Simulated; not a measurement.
# As2CaAu2, a composed functional: a self-consistent calculation at fixed positions

Program: an electronic-structure code (development build), plane waves with its own PAW datasets. The cell is a known structure type with other elements put in, at an estimated volume. It was generated, and needn't be a real material.

## Input

Lengths are in Å, energies in eV and positions fractional. Keys for the starting density, mixing and convergence are left out.

```yaml
crystal:
  lattice:
    - [4.232622, 0.0, 0.0]
    - [-2.116311, 3.665561, 0.0]
    - [0.0, 0.0, 7.128948]
  atoms:
    - { symbol: As, position: [0.3333, 0.6667, 0.2583] }
    - { symbol: As, position: [0.6667, 0.3333, 0.7417] }
    - { symbol: Ca, position: [0.0, 0.0, 0.0] }
    - { symbol: Au, position: [0.3333, 0.6667, 0.6303] }
    - { symbol: Au, position: [0.6667, 0.3333, 0.3697] }
kpoints:
  mp_grid: { grid: [3, 3, 2], shift: [0, 0, 0] }
magnetization:
  spin_polarized: false
scf:
  occupations: { method: fermi_dirac, width: 0.09 }
hamiltonian:
  pseudopotentials: { kind: paw }
  xc: { exchange: pbe, correlation: pbe, exx: { coeff: 0.142 } }
basis:
  ecutwfc: 420
```

## Result

The hybrid ran on the mesh above. Its free energy and density were then corrected to a 5×5×3 mesh, by adding the change that a PBE run showed between the two meshes.

- Free energy: -37831.4151 eV per cell, -7566.2830 eV per atom (its zero depends on the PAW datasets)
- Valence electrons: 78
- k-points at the start of the run: 8
- Spin: not polarised

Electrons near each atom are the smooth valence density's integral over a sphere (radii in Å: As 1.40, Ca 1.40, Au 1.40). The spheres may overlap, only waves up to 11 Å⁻¹ are summed, and the values aren't ionic charges.

| Atom | Electrons |
|---|---|
| As 1 | 14.19 |
| As 2 | 14.19 |
| Ca 3 | 8.40 |
| Au 4 | 17.94 |
| Au 5 | 17.94 |

Long-wave Fourier components of the smooth valence density, as its integral over the cell times exp(-iG·r), in electrons:

| h k l | d, Å | Re | Im |
|---|---|---|---|
| 0 0 1 | 7.129 | -16.4 | 0.00 |
| 0 1 0 | 3.666 | -18.4 | 0.00 |
| 1 0 0 | 3.666 | -18.4 | 0.00 |
| 1 -1 0 | 3.666 | -18.4 | 0.00 |
| 0 0 2 | 3.564 | -17.5 | 0.00 |
| 0 1 1 | 3.260 | 17.4 | 0.00 |
| 0 1 -1 | 3.260 | 12.5 | 0.00 |
| 1 0 1 | 3.260 | 12.5 | 0.00 |
| 1 0 -1 | 3.260 | 17.4 | 0.00 |
| 1 -1 1 | 3.260 | 17.4 | 0.00 |
| 1 -1 -1 | 3.260 | 12.6 | 0.00 |
| 0 1 2 | 2.555 | 30.0 | 0.00 |
| 0 1 -2 | 2.555 | -1.25 | 0.00 |
| 1 0 2 | 2.555 | -1.25 | 0.00 |

This state isn't known to be the ground state.
